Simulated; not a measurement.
# Li, BLYP: a self-consistent calculation at fixed positions

Program: an electronic-structure code (development build), plane waves with its own PAW datasets. The system is an isolated atom, molecule or cluster in a periodic box.

## Input

Lengths are in Å, energies in eV and positions fractional. Keys for the starting density, mixing and convergence are left out.

```yaml
crystal:
  lattice:
    - [8.658471, 0.0, 0.0]
    - [0.0, 8.305028, 0.0]
    - [0.0, 0.0, 8.09598]
  atoms:
    - { symbol: Li, position: [0.5, 0.5, 0.5], spin: 1.0 }
kpoints:
  mp_grid: { grid: [1, 1, 1], shift: [0.0, 0.0, 0.0] }
magnetization:
  spin_polarized: true
scf:
  occupations: { method: fermi_dirac }
hamiltonian:
  pseudopotentials: { kind: paw }
  xc: blyp
basis:
  ecutwfc: 420
```

## Result

- Free energy: -203.7170 eV per cell, -203.7170 eV per atom (its zero depends on the PAW datasets)
- Energy extrapolated to zero smearing: -203.7147 eV per cell
- Valence electrons: 3
- k-points at the start of the run: 1
- Spin: collinear
- Total spin moment of the cell: about 1.0 μB

Electrons near each atom are the smooth valence density's integral over a sphere (radii in Å: Li 1.40). The spheres may overlap, only waves up to 11 Å⁻¹ are summed, and the values aren't ionic charges. The spin moments are the program's own, from other spheres that don't overlap.

| Atom | Electrons | Spin moment, μB |
|---|---|---|
| Li 1 | 2.21 | 0.92 |

Long-wave Fourier components of the smooth valence density, as its integral over the cell times exp(-iG·r), in electrons:

| h k l | d, Å | Re | Im |
|---|---|---|---|
| 1 0 0 | 8.659 | -2.61 | 0.00 |
| 0 1 0 | 8.305 | -2.58 | 0.00 |
| 0 0 1 | 8.096 | -2.56 | 0.00 |
| 1 1 0 | 5.994 | 2.34 | 0.00 |
| 1 -1 0 | 5.994 | 2.34 | 0.00 |
| 1 0 1 | 5.914 | 2.33 | 0.00 |
| 1 0 -1 | 5.914 | 2.33 | 0.00 |
| 0 1 1 | 5.797 | 2.31 | 0.00 |
| 0 1 -1 | 5.797 | 2.31 | 0.00 |
| 1 1 1 | 4.817 | -2.16 | 0.00 |
| 1 1 -1 | 4.817 | -2.16 | 0.00 |
| 1 -1 1 | 4.817 | -2.16 | 0.00 |
| 1 -1 -1 | 4.817 | -2.16 | 0.00 |
| 2 0 0 | 4.329 | 2.08 | 0.00 |

This state isn't known to be the ground state.
